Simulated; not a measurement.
# Cu4Si2Mg2S8, r2SCAN: a self-consistent calculation at fixed positions

Program: an electronic-structure code (development build), plane waves with its own PAW datasets. The cell is disordered. It was generated, and needn't be a real material.

## Input

Lengths are in Å, energies in eV and positions fractional. Keys for the starting density, mixing and convergence are left out.

```yaml
crystal:
  lattice:
    - [6.539734, -1.142441, 0.803093]
    - [1.033975, 6.547758, -0.399076]
    - [-0.258001, 1.505168, 7.560258]
  atoms:
    - { symbol: Cu, position: [0.289768, 0.253756, 0.695313] }
    - { symbol: Cu, position: [0.922569, 0.716519, 0.384641] }
    - { symbol: Cu, position: [0.851515, 0.323023, 0.21184] }
    - { symbol: Cu, position: [0.225395, 0.055046, 0.37535] }
    - { symbol: Si, position: [0.541246, 0.56242, 0.059447] }
    - { symbol: Si, position: [0.569672, 0.87799, 0.24323] }
    - { symbol: Mg, position: [0.036274, 0.978254, 0.037429] }
    - { symbol: Mg, position: [0.665997, 0.070011, 0.542964] }
    - { symbol: S, position: [0.015234, 0.897012, 0.687655] }
    - { symbol: S, position: [0.647897, 0.931335, 0.904743] }
    - { symbol: S, position: [0.414831, 0.186915, 0.039953] }
    - { symbol: S, position: [0.570764, 0.479481, 0.436416] }
    - { symbol: S, position: [0.230072, 0.474174, 0.285431] }
    - { symbol: S, position: [0.276714, 0.667553, 0.562154] }
    - { symbol: S, position: [0.922937, 0.358597, 0.847396] }
    - { symbol: S, position: [0.70058, 0.64666, 0.704721] }
kpoints:
  mp_grid: { grid: [3, 3, 3], shift: [0.5, 0.5, 0.5] }
magnetization:
  spin_polarized: false
scf:
  occupations: { method: fermi_dirac }
  lower_state_search: "off"
hamiltonian:
  pseudopotentials: { kind: paw }
  xc: r2scan
basis:
  ecutwfc: 500
```

## Result

- Free energy: -38894.0530 eV per cell, -2430.8783 eV per atom (its zero depends on the PAW datasets)
- Energy extrapolated to zero smearing: -38893.9328 eV per cell
- Valence electrons: 152
- k-points at the start of the run: 14
- Spin: not polarised

Electrons near each atom are the smooth valence density's integral over a sphere (radii in Å: Cu 1.40, Si 1.40, Mg 1.40, S 1.32). The spheres may overlap, only waves up to 11 Å⁻¹ are summed, and the values aren't ionic charges.

| Atom | Electrons |
|---|---|
| Cu 1 | 17.98 |
| Cu 2 | 18.10 |
| Cu 3 | 18.05 |
| Cu 4 | 18.05 |
| Si 5 | 2.80 |
| Si 6 | 2.88 |
| Mg 7 | 8.62 |
| Mg 8 | 8.66 |
| S 9 | 5.10 |
| S 10 | 5.18 |
| S 11 | 5.11 |
| S 12 | 5.13 |
| S 13 | 5.06 |
| S 14 | 5.02 |
| S 15 | 5.04 |
| S 16 | 5.06 |

Long-wave Fourier components of the smooth valence density, as the integral over the cell of the density times exp(-iG·r), in electrons:

| h k l | d, Å | Re | Im |
|---|---|---|---|
| 0 0 1 | 7.638 | -26.8 | -18.6 |
| 1 0 0 | 6.675 | 19.2 | -4.11 |
| 0 1 0 | 6.583 | 12.9 | -18.4 |
| 0 1 1 | 5.341 | 2.20 | -7.87 |
| 1 0 1 | 5.169 | 11.1 | -8.44 |
| 1 0 -1 | 4.894 | -11.6 | 30.1 |
| 1 -1 0 | 4.760 | 18.2 | -25.5 |
| 0 1 -1 | 4.694 | -6.10 | -12.2 |
| 1 1 0 | 4.618 | -15.4 | -5.38 |
| 1 1 1 | 4.199 | -4.72 | -25.1 |
| 1 -1 -1 | 4.142 | 5.50 | -1.00 |
| 1 -1 1 | 3.944 | -20.3 | 35.7 |
| 0 0 2 | 3.819 | -12.2 | 7.87 |
| 1 1 -1 | 3.743 | 31.4 | 2.04 |

This state isn't known to be the ground state.
